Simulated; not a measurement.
# Li2B2O4, r2SCAN: a self-consistent calculation at fixed positions

Program: an electronic-structure code (development build), plane waves with its own PAW datasets. The cell is strained, with displaced atoms. It was generated, and needn't be a real material.

## Input

Lengths are in Å, energies in eV and positions fractional. Keys for the starting density, mixing and convergence are left out.

```yaml
crystal:
  lattice:
    - [-0.068196, 4.172163, 0.120715]
    - [4.192371, -0.068196, -0.075487]
    - [2.120655, 1.958325, -3.106496]
  atoms:
    - { symbol: Li, position: [0.494887, 0.49177, 0.998858] }
    - { symbol: Li, position: [0.252612, 0.770212, 0.486005] }
    - { symbol: B, position: [0.001978, 0.006379, 0.997577] }
    - { symbol: B, position: [0.745683, 0.239885, 0.506455] }
    - { symbol: O, position: [0.379698, 0.287591, 0.74422] }
    - { symbol: O, position: [0.704588, 0.12151, 0.253904] }
    - { symbol: O, position: [0.874325, 0.972729, 0.749352] }
    - { symbol: O, position: [0.020506, 0.634373, 0.243299] }
kpoints:
  mp_grid: { grid: [5, 5, 6], shift: [0.0, 0.0, 0.0] }
magnetization:
  spin_polarized: false
scf:
  occupations: { method: tetrahedron }
  lower_state_search: "off"
hamiltonian:
  pseudopotentials: { kind: paw }
  xc: r2scan
basis:
  ecutwfc: 500
```

## Result

- Free energy: -3007.3251 eV per cell, -375.9156 eV per atom (its zero depends on the PAW datasets)
- Valence electrons: 36
- k-points at the start of the run: 76
- Spin: not polarised

Electrons near each atom are the smooth valence density's integral over a sphere (radii in Å: Li 1.40, B 1.15, O 0.95). The spheres may overlap, only waves up to 11 Å⁻¹ are summed, and the values aren't ionic charges.

| Atom | Electrons |
|---|---|
| Li 1 | 3.95 |
| Li 2 | 3.96 |
| B 3 | 5.30 |
| B 4 | 5.24 |
| O 5 | 6.03 |
| O 6 | 6.03 |
| O 7 | 6.13 |
| O 8 | 6.10 |

Long-wave Fourier components of the smooth valence density, as the integral over the cell of the density times exp(-iG·r), in electrons:

| h k l | d, Å | Re | Im |
|---|---|---|---|
| 1 0 0 | 3.562 | 2.72 | 3.56 |
| 0 1 1 | 3.537 | 3.33 | 3.07 |
| 0 1 0 | 3.424 | 3.64 | -3.15 |
| 1 0 1 | 3.376 | 3.44 | -3.01 |
| 0 0 1 | 3.124 | -0.10 | -0.10 |
| 1 -1 0 | 3.000 | 0.14 | -0.75 |
| 1 1 1 | 2.909 | 0.04 | 0.89 |
| 1 -1 -1 | 2.240 | 5.04 | -11.9 |
| 1 1 0 | 2.146 | 4.17 | 11.6 |
| 1 1 2 | 2.112 | 4.56 | -10.9 |
| 1 -1 1 | 2.095 | 3.30 | 11.0 |
| 0 2 1 | 2.094 | -5.02 | 0.29 |
| 2 0 1 | 2.083 | -4.89 | -0.20 |
| 1 0 -1 | 1.907 | -3.05 | 3.16 |

This state isn't known to be the ground state.
